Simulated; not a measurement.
# CoNbSn, a composed functional: a self-consistent calculation at fixed positions

Program: an electronic-structure code (development build), plane waves with its own PAW datasets. The cell is strained, with displaced atoms. It was generated, and needn't be a real material.

## Input

Lengths are in Å, energies in eV and positions fractional. Keys for the starting density, mixing and convergence are left out.

```yaml
crystal:
  lattice:
    - [-0.007124, 3.064949, 3.095809]
    - [2.922963, 0.051917, 3.036769]
    - [2.997828, 3.080775, -0.022949]
  atoms:
    - { symbol: Co, position: [0.484367, 0.510193, 0.492817], spin: 3.0 }
    - { symbol: Nb, position: [0.243965, 0.22748, 0.266025], spin: 1.0 }
    - { symbol: Sn, position: [0.996884, 0.98585, 0.013524], spin: 0.0 }
kpoints:
  mp_grid: { grid: [5, 5, 5], shift: [0, 0, 0] }
magnetization:
  spin_polarized: true
scf:
  occupations: { method: fermi_dirac }
hamiltonian:
  pseudopotentials: { kind: paw }
  xc: { exchange: pbe, correlation: pbe, exx: { coeff: 0.05 } }
basis:
  ecutwfc: 420
```

## Result

- Free energy: -15701.2488 eV per cell, -5233.7496 eV per atom (its zero depends on the PAW datasets)
- Energy extrapolated to zero smearing: -15701.2190 eV per cell
- Valence electrons: 44
- k-points at the start of the run: 63
- Spin: collinear
- Total spin moment of the cell: about -0.5 μB

Electrons near each atom are the smooth valence density's integral over a sphere (radii in Å: Co 1.39, Nb 1.40, Sn 1.40). The spheres may overlap, only waves up to 11 Å⁻¹ are summed, and the values aren't ionic charges. The spin moments are the program's own, from other spheres that don't overlap.

| Atom | Electrons | Spin moment, μB |
|---|---|---|
| Co 1 | 16.67 | -0.85 |
| Nb 2 | 11.67 | 0.20 |
| Sn 3 | 12.62 | 0.00 |

Long-wave Fourier components of the smooth valence density, as the integral over the cell of the density times exp(-iG·r), in electrons:

| h k l | d, Å | Re | Im |
|---|---|---|---|
| 0 0 1 | 3.542 | -5.14 | -9.33 |
| 1 0 0 | 3.515 | -3.96 | -9.04 |
| 1 1 1 | 3.505 | -4.91 | 7.00 |
| 0 1 0 | 3.425 | -3.27 | -5.94 |
| 1 1 0 | 3.077 | 14.1 | 0.07 |
| 1 0 1 | 3.046 | 13.9 | 1.73 |
| 0 1 1 | 2.963 | 13.9 | -0.49 |
| 2 1 1 | 2.178 | 20.2 | 2.56 |
| 1 0 -1 | 2.164 | 20.2 | 1.74 |
| 0 1 -1 | 2.151 | 19.8 | 0.89 |
| 1 1 2 | 2.148 | 20.0 | 0.82 |
| 1 2 1 | 2.106 | 19.5 | 1.66 |
| 1 -1 0 | 2.100 | 19.4 | 0.81 |
| 2 1 0 | 1.864 | -4.91 | 2.52 |

This state isn't known to be the ground state.
